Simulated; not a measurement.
# Ge8Ta2Lu2, a composed functional: a self-consistent calculation at fixed positions

Program: an electronic-structure code (development build), plane waves with its own PAW datasets. The cell is disordered. It was generated, and needn't be a real material.

## Input

Lengths are in Å, energies in eV and positions fractional. Keys for the starting density, mixing and convergence are left out.

```yaml
crystal:
  lattice:
    - [4.715113, 0.090883, 0.866895]
    - [0.647997, 7.062724, -0.038025]
    - [-0.183684, 0.119947, 7.464518]
  atoms:
    - { symbol: Ge, position: [0.460001, 0.033696, 0.613177] }
    - { symbol: Ge, position: [0.688595, 0.295301, 0.0783] }
    - { symbol: Ge, position: [0.73389, 0.643686, 0.981459] }
    - { symbol: Ge, position: [0.515536, 0.31287, 0.412274] }
    - { symbol: Ge, position: [0.174911, 0.352198, 0.098327] }
    - { symbol: Ge, position: [0.800873, 0.723668, 0.650598] }
    - { symbol: Ge, position: [0.897543, 0.528888, 0.366124] }
    - { symbol: Ge, position: [0.243101, 0.79519, 0.450088] }
    - { symbol: Ta, position: [0.290786, 0.578477, 0.790856] }
    - { symbol: Ta, position: [0.329019, 0.965662, 0.97924] }
    - { symbol: Lu, position: [0.89354, 0.267704, 0.689171] }
    - { symbol: Lu, position: [0.76901, 0.921446, 0.2618] }
kpoints:
  mp_grid: { grid: [4, 3, 3], shift: [0.5, 0.5, 0.5] }
magnetization:
  spin_polarized: false
scf:
  occupations: { method: gaussian, width: 0.094 }
  lower_state_search: "off"
hamiltonian:
  pseudopotentials: { kind: paw }
  xc:
    exchange: { pbe: { weight: 1.0, kappa: 1.292, mu: 0.1069 } }
    correlation: pbe
basis:
  ecutwfc: 420
```

## Result

- Free energy: -82607.7354 eV per cell, -6883.9780 eV per atom (its zero depends on the PAW datasets)
- Energy extrapolated to zero smearing: -82607.7142 eV per cell
- Valence electrons: 188
- k-points at the start of the run: 18
- Spin: not polarised

Electrons near each atom are the smooth valence density's integral over a sphere (radii in Å: Ge 1.40, Ta 1.40, Lu 1.40). The spheres may overlap, only waves up to 11 Å⁻¹ are summed, and the values aren't ionic charges.

| Atom | Electrons |
|---|---|
| Ge 1 | 13.16 |
| Ge 2 | 13.17 |
| Ge 3 | 13.02 |
| Ge 4 | 13.02 |
| Ge 5 | 13.12 |
| Ge 6 | 13.17 |
| Ge 7 | 13.07 |
| Ge 8 | 12.93 |
| Ta 9 | 10.95 |
| Ta 10 | 10.88 |
| Lu 11 | 22.82 |
| Lu 12 | 22.95 |

Long-wave Fourier components of the smooth valence density, as its integral over the cell times exp(-iG·r), in electrons:

| h k l | d, Å | Re | Im |
|---|---|---|---|
| 0 0 1 | 7.375 | -10.6 | -2.71 |
| 0 1 0 | 7.051 | -4.12 | -3.86 |
| 0 1 -1 | 5.119 | -12.7 | 1.00 |
| 0 1 1 | 5.075 | -4.19 | -13.2 |
| 1 0 0 | 4.708 | 2.13 | 32.8 |
| 1 0 1 | 4.285 | 8.73 | 0.28 |
| 1 1 0 | 4.126 | -17.4 | -1.56 |
| 1 1 1 | 3.823 | 25.9 | -2.25 |
| 1 -1 0 | 3.734 | -18.8 | -3.29 |
| 1 0 -1 | 3.713 | -11.7 | -5.26 |
| 0 0 2 | 3.688 | -1.47 | -15.1 |
| 0 2 0 | 3.526 | -17.7 | 23.6 |
| 1 -1 1 | 3.519 | 11.8 | -5.15 |
| 1 1 -1 | 3.413 | -33.3 | -15.6 |

This state isn't known to be the ground state.
